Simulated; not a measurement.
# Sm2Pt4, PBE: a self-consistent calculation at fixed positions

Program: an electronic-structure code (development build), plane waves with its own PAW datasets. The cell is strained, with displaced atoms. It was generated, and needn't be a real material.

## Input

Lengths are in Å, energies in eV and positions fractional. Keys for the starting density, mixing and convergence are left out.

```yaml
crystal:
  lattice:
    - [-0.00616, 3.740336, 3.771618]
    - [3.744123, 0.039522, 3.725935]
    - [3.786473, 3.737004, -0.002828]
  atoms:
    - { symbol: Sm, position: [0.928448, 0.05523, 0.020568] }
    - { symbol: Sm, position: [0.20879, 0.279886, 0.218666] }
    - { symbol: Pt, position: [0.637942, 0.577746, 0.64993] }
    - { symbol: Pt, position: [0.091286, 0.671424, 0.631968] }
    - { symbol: Pt, position: [0.622792, 0.567118, 0.201014] }
    - { symbol: Pt, position: [0.631185, 0.165679, 0.60238] }
kpoints:
  mp_grid: { grid: [4, 4, 4], shift: [0.0, 0.5, 0.0] }
magnetization:
  spin_polarized: false
scf:
  occupations: { method: gaussian, width: 0.1476 }
  lower_state_search: "off"
hamiltonian:
  pseudopotentials: { kind: paw }
  xc: pbe
basis:
  ecutwfc: 420
```

## Result

- Free energy: -66572.5894 eV per cell, -11095.4316 eV per atom (its zero depends on the PAW datasets)
- Energy extrapolated to zero smearing: -66572.3070 eV per cell
- Valence electrons: 104
- k-points at the start of the run: 32
- Spin: not polarised

Electrons near each atom are the smooth valence density's integral over a sphere (radii in Å: Sm 1.40, Pt 1.40). The spheres may overlap, only waves up to 11 Å⁻¹ are summed, and the values aren't ionic charges.

| Atom | Electrons |
|---|---|
| Sm 1 | 14.01 |
| Sm 2 | 13.99 |
| Pt 3 | 17.49 |
| Pt 4 | 17.28 |
| Pt 5 | 17.83 |
| Pt 6 | 17.92 |

Long-wave Fourier components of the smooth valence density, as its integral over the cell times exp(-iG·r), in electrons:

| h k l | d, Å | Re | Im |
|---|---|---|---|
| 1 0 0 | 4.346 | -3.40 | 17.0 |
| 0 0 1 | 4.341 | -10.9 | 3.89 |
| 1 1 1 | 4.337 | -15.4 | -4.43 |
| 0 1 0 | 4.276 | -15.9 | -2.71 |
| 0 1 1 | 3.768 | -0.74 | -4.33 |
| 1 1 0 | 3.750 | 12.3 | 0.93 |
| 1 0 1 | 3.719 | 2.40 | -2.41 |
| 1 0 -1 | 2.675 | 15.2 | -3.29 |
| 1 1 2 | 2.660 | 15.7 | 6.75 |
| 2 1 1 | 2.656 | 13.2 | 3.71 |
| 1 2 1 | 2.641 | 14.7 | -3.06 |
| 1 -1 0 | 2.634 | 12.0 | -4.76 |
| 0 1 -1 | 2.625 | 16.8 | -6.02 |
| 0 1 2 | 2.280 | 19.0 | 6.93 |

This state isn't known to be the ground state.
